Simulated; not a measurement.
# Mo4Se8Ga, a composed functional: a self-consistent calculation at fixed positions

Program: an electronic-structure code (development build), plane waves with its own PAW datasets. The cell is a known structure type with other elements put in, then strained and with its atoms displaced. It was generated, and needn't be a real material.

## Input

Lengths are in Å, energies in eV and positions fractional. Keys for the starting density, mixing and convergence are left out.

```yaml
crystal:
  lattice:
    - [-0.010362, 5.117544, 5.121309]
    - [5.114996, 0.005001, 5.105946]
    - [5.194853, 5.182038, -0.074856]
  atoms:
    - { symbol: Mo, position: [0.35932, 0.408982, 0.400922] }
    - { symbol: Mo, position: [0.818773, 0.356082, 0.439431] }
    - { symbol: Mo, position: [0.40766, 0.380484, 0.841903] }
    - { symbol: Mo, position: [0.418946, 0.795369, 0.362585] }
    - { symbol: Se, position: [0.627444, 0.621788, 0.640197] }
    - { symbol: Se, position: [0.092405, 0.612644, 0.635912] }
    - { symbol: Se, position: [0.63347, 0.611868, 0.08569] }
    - { symbol: Se, position: [0.646158, 0.117739, 0.586851] }
    - { symbol: Se, position: [0.137856, 0.112723, 0.12073] }
    - { symbol: Se, position: [0.654928, 0.102806, 0.127] }
    - { symbol: Se, position: [0.111027, 0.120073, 0.620496] }
    - { symbol: Se, position: [0.148311, 0.566203, 0.077037] }
    - { symbol: Ga, position: [0.017285, 0.019882, 0.985061] }
kpoints:
  mp_grid: { grid: [3, 3, 3], shift: [0.0, 0.0, 0.5] }
magnetization:
  spin_polarized: false
scf:
  occupations: { method: methfessel_paxton, width: 0.1045 }
  lower_state_search: "off"
hamiltonian:
  pseudopotentials: { kind: paw }
  xc:
    exchange: { pbe: { weight: 1.0, kappa: 1.143, mu: 0.2065 } }
    correlation: { pbe: { weight: 1.0, beta: 0.0477 } }
basis:
  ecutwfc: 420
```

## Result

- Free energy: -67389.7636 eV per cell, -5183.8280 eV per atom (its zero depends on the PAW datasets)
- Energy extrapolated to zero smearing: -67389.7618 eV per cell
- Valence electrons: 197
- k-points at the start of the run: 14
- Spin: not polarised

Electrons near each atom are the smooth valence density's integral over a sphere (radii in Å: Mo 1.40, Se 1.40, Ga 1.40). The spheres may overlap, only waves up to 11 Å⁻¹ are summed, and the values aren't ionic charges.

| Atom | Electrons |
|---|---|
| Mo 1 | 12.69 |
| Mo 2 | 12.94 |
| Mo 3 | 12.86 |
| Mo 4 | 12.55 |
| Se 5 | 15.28 |
| Se 6 | 15.19 |
| Se 7 | 15.09 |
| Se 8 | 15.45 |
| Se 9 | 15.34 |
| Se 10 | 15.23 |
| Se 11 | 15.27 |
| Se 12 | 15.30 |
| Ga 13 | 12.83 |

Long-wave Fourier components of the smooth valence density, as the integral over the cell of the density times exp(-iG·r), in electrons:

| h k l | d, Å | Re | Im |
|---|---|---|---|
| 0 0 1 | 6.034 | -6.12 | -4.25 |
| 1 0 0 | 5.934 | -6.81 | -7.12 |
| 1 1 1 | 5.919 | -9.38 | 7.45 |
| 0 1 0 | 5.911 | -13.0 | -16.9 |
| 0 1 1 | 5.159 | 11.1 | -3.68 |
| 1 1 0 | 5.150 | 19.5 | -2.29 |
| 1 0 1 | 5.147 | 11.5 | -0.86 |
| 1 0 -1 | 3.677 | 11.2 | -13.8 |
| 1 1 2 | 3.668 | 6.67 | 10.2 |
| 0 1 -1 | 3.661 | 9.54 | 9.51 |
| 2 1 1 | 3.620 | 10.2 | 3.80 |
| 1 -1 0 | 3.620 | 14.4 | 13.0 |
| 1 2 1 | 3.614 | 16.6 | -5.17 |
| 0 1 2 | 3.140 | 5.17 | -18.7 |

This state isn't known to be the ground state.
